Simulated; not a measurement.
# WNi2S4, RPBE: a self-consistent calculation at fixed positions

Program: an electronic-structure code (development build), plane waves with its own PAW datasets. The cell is a known structure type with other elements put in, then strained and with its atoms displaced. It was generated, and needn't be a real material.

## Input

Lengths are in Å, energies in eV and positions fractional. Keys for the starting density, mixing and convergence are left out.

```yaml
crystal:
  lattice:
    - [-0.047945, 5.309087, -0.056511]
    - [5.353198, -0.047945, -0.012023]
    - [2.663744, 2.682827, -4.892505]
  atoms:
    - { symbol: W, position: [0.984261, 0.996974, 0.00784] }
    - { symbol: Ni, position: [0.014163, 0.51406, 0.980802] }
    - { symbol: Ni, position: [0.504296, 0.989243, 0.989862] }
    - { symbol: S, position: [0.366597, 0.353336, 0.770104] }
    - { symbol: S, position: [0.64785, 0.139476, 0.222398] }
    - { symbol: S, position: [0.902622, 0.889092, 0.747893] }
    - { symbol: S, position: [0.110709, 0.654957, 0.23193] }
kpoints:
  mp_grid: { grid: [4, 4, 4], shift: [0.0, 0.5, 0.0] }
magnetization:
  spin_polarized: false
scf:
  occupations: { method: fermi_dirac, width: 0.0405 }
  lower_state_search: "off"
hamiltonian:
  pseudopotentials: { kind: paw }
  xc: rpbe
basis:
  ecutwfc: 420
```

## Result

- Free energy: -25711.1496 eV per cell, -3673.0214 eV per atom (its zero depends on the PAW datasets)
- Energy extrapolated to zero smearing: -25711.1285 eV per cell
- Valence electrons: 74
- k-points at the start of the run: 32
- Spin: not polarised

Electrons near each atom are the smooth valence density's integral over a sphere (radii in Å: W 1.40, Ni 1.38, S 1.32). The spheres may overlap, only waves up to 11 Å⁻¹ are summed, and the values aren't ionic charges.

| Atom | Electrons |
|---|---|
| W 1 | 13.57 |
| Ni 2 | 18.22 |
| Ni 3 | 18.17 |
| S 4 | 5.65 |
| S 5 | 5.74 |
| S 6 | 5.73 |
| S 7 | 5.80 |

Long-wave Fourier components of the smooth valence density, as its integral over the cell times exp(-iG·r), in electrons:

| h k l | d, Å | Re | Im |
|---|---|---|---|
| 0 0 1 | 4.857 | 44.2 | 2.47 |
| 1 0 1 | 4.700 | 11.3 | 0.21 |
| 0 1 1 | 4.698 | 11.1 | 1.03 |
| 0 1 0 | 4.678 | 11.5 | 2.25 |
| 1 0 0 | 4.616 | 11.6 | 0.01 |
| 1 -1 0 | 3.803 | -20.5 | 0.77 |
| 1 1 1 | 3.735 | -20.4 | 0.40 |
| 1 -1 1 | 3.012 | -20.3 | 9.24 |
| 1 1 2 | 2.988 | -19.7 | -13.2 |
| 1 -1 -1 | 2.977 | -19.9 | -5.50 |
| 1 1 0 | 2.935 | -18.5 | 12.5 |
| 1 0 2 | 2.791 | 6.59 | 0.36 |
| 0 1 2 | 2.777 | 6.36 | -0.48 |
| 0 1 -1 | 2.765 | 6.41 | 2.68 |

This state isn't known to be the ground state.
